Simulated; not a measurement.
# Sr2Mg, a composed functional: a self-consistent calculation at fixed positions

Program: an electronic-structure code (development build), plane waves with its own PAW datasets. The cell is a crystal's, with a point defect. It was generated, and needn't be a real material.

## Input

Lengths are in Å, energies in eV and positions fractional. Keys for the starting density, mixing and convergence are left out.

```yaml
crystal:
  lattice:
    - [-2.805551, 5.626933, 2.807161]
    - [2.827783, 0.002341, 2.824711]
    - [2.83534, 2.83097, -0.005217]
  atoms:
    - { symbol: Sr, position: [0.013632, 0.985217, 0.011906] }
    - { symbol: Sr, position: [0.507651, 0.494189, 0.971468] }
    - { symbol: Mg, position: [0.743302, 0.275541, 0.474451] }
kpoints:
  mp_grid: { grid: [3, 5, 6], shift: [0.0, 0.0, 0.0] }
magnetization:
  spin_polarized: false
scf:
  occupations: { method: fermi_dirac }
  lower_state_search: "off"
hamiltonian:
  pseudopotentials: { kind: paw }
  xc: { exchange: pbe, correlation: lda }
basis:
  ecutwfc: 420
```

## Result

- Free energy: -9107.1066 eV per cell, -3035.7022 eV per atom (its zero depends on the PAW datasets)
- Energy extrapolated to zero smearing: -9107.0354 eV per cell
- Valence electrons: 30
- k-points at the start of the run: 46
- Spin: not polarised

Electrons near each atom are the smooth valence density's integral over a sphere (radii in Å: Sr 1.40, Mg 1.40). The spheres may overlap, only waves up to 11 Å⁻¹ are summed, and the values aren't ionic charges.

| Atom | Electrons |
|---|---|
| Sr 1 | 8.19 |
| Sr 2 | 8.25 |
| Mg 3 | 9.29 |

Long-wave Fourier components of the smooth valence density, as its integral over the cell times exp(-iG·r), in electrons:

| h k l | d, Å | Re | Im |
|---|---|---|---|
| 1 0 0 | 6.493 | -0.42 | 8.89 |
| 1 0 1 | 3.414 | 1.53 | -8.86 |
| 0 1 1 | 3.413 | 0.14 | 6.49 |
| 0 1 0 | 3.409 | -1.24 | -7.11 |
| 0 0 1 | 3.272 | 2.77 | -0.63 |
| 1 1 1 | 3.264 | 2.72 | 0.18 |
| 1 -1 0 | 3.260 | 2.82 | -2.81 |
| 2 0 0 | 3.246 | 2.70 | -1.94 |
| 1 -1 -1 | 2.826 | 15.3 | -1.25 |
| 1 1 0 | 2.823 | 15.4 | -0.83 |
| 2 0 1 | 2.822 | 15.0 | 0.98 |
| 1 0 -1 | 2.595 | -0.68 | -5.78 |
| 2 1 1 | 2.587 | 0.54 | -7.69 |
| 2 -1 0 | 2.586 | 1.46 | -6.95 |

This state isn't known to be the ground state.
